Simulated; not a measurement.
# PbMg2, a composed functional: a self-consistent calculation at fixed positions

Program: an electronic-structure code (development build), plane waves with its own PAW datasets. The cell matches entry 8101623 of the Crystallography Open Database, at 0.989 times its volume per atom.

## Input

Lengths are in Å, energies in eV and positions fractional. Keys for the starting density, mixing and convergence are left out.

```yaml
crystal:
  lattice:
    - [0.0, 3.395025, 3.395025]
    - [3.395025, 0.0, 3.395025]
    - [3.395025, 3.395025, 0.0]
  atoms:
    - { symbol: Pb, position: [0.0, 0.0, 0.0] }
    - { symbol: Mg, position: [0.25, 0.25, 0.25] }
    - { symbol: Mg, position: [0.75, 0.75, 0.75] }
kpoints:
  mp_grid: { grid: [3, 3, 3], shift: [0, 0, 0] }
magnetization:
  spin_polarized: false
scf:
  occupations: { method: fermi_dirac }
hamiltonian:
  pseudopotentials: { kind: paw }
  xc: { exchange: pbesol, correlation: pbesol, exx: { coeff: 0.22 } }
basis:
  ecutwfc: 420
```

## Result

The hybrid ran on the mesh above. Its free energy and density were then corrected to a 5×5×5 mesh, by adding the change that a PBEsol run showed between the two meshes.

- Free energy: -15623.6762 eV per cell, -5207.8921 eV per atom (its zero depends on the PAW datasets)
- Valence electrons: 34
- k-points at the start of the run: 4
- Spin: not polarised

Electrons near each atom are the smooth valence density's integral over a sphere (radii in Å: Pb 1.40, Mg 1.40). The spheres may overlap, only waves up to 11 Å⁻¹ are summed, and the values aren't ionic charges.

| Atom | Electrons |
|---|---|
| Pb 1 | 12.31 |
| Mg 2 | 8.84 |
| Mg 3 | 8.84 |

Long-wave Fourier components of the smooth valence density, as its integral over the cell times exp(-iG·r), in electrons:

| h k l | d, Å | Re | Im |
|---|---|---|---|
| 0 0 1 | 3.920 | 9.58 | 0.00 |
| 0 1 0 | 3.920 | 9.58 | 0.00 |
| 1 0 0 | 3.920 | 9.58 | 0.00 |
| 1 1 1 | 3.920 | 9.58 | 0.00 |
| 0 1 1 | 3.395 | -6.30 | 0.00 |
| 1 0 1 | 3.395 | -6.30 | 0.00 |
| 1 1 0 | 3.395 | -6.30 | 0.00 |
| 0 1 -1 | 2.401 | 18.3 | 0.00 |
| 1 0 -1 | 2.401 | 18.3 | 0.00 |
| 1 1 2 | 2.401 | 18.3 | 0.00 |
| 1 2 1 | 2.401 | 18.3 | 0.00 |
| 1 -1 0 | 2.401 | 18.3 | 0.00 |
| 2 1 1 | 2.401 | 18.3 | 0.00 |
| 0 1 2 | 2.047 | 4.29 | 0.00 |

This state isn't known to be the ground state.
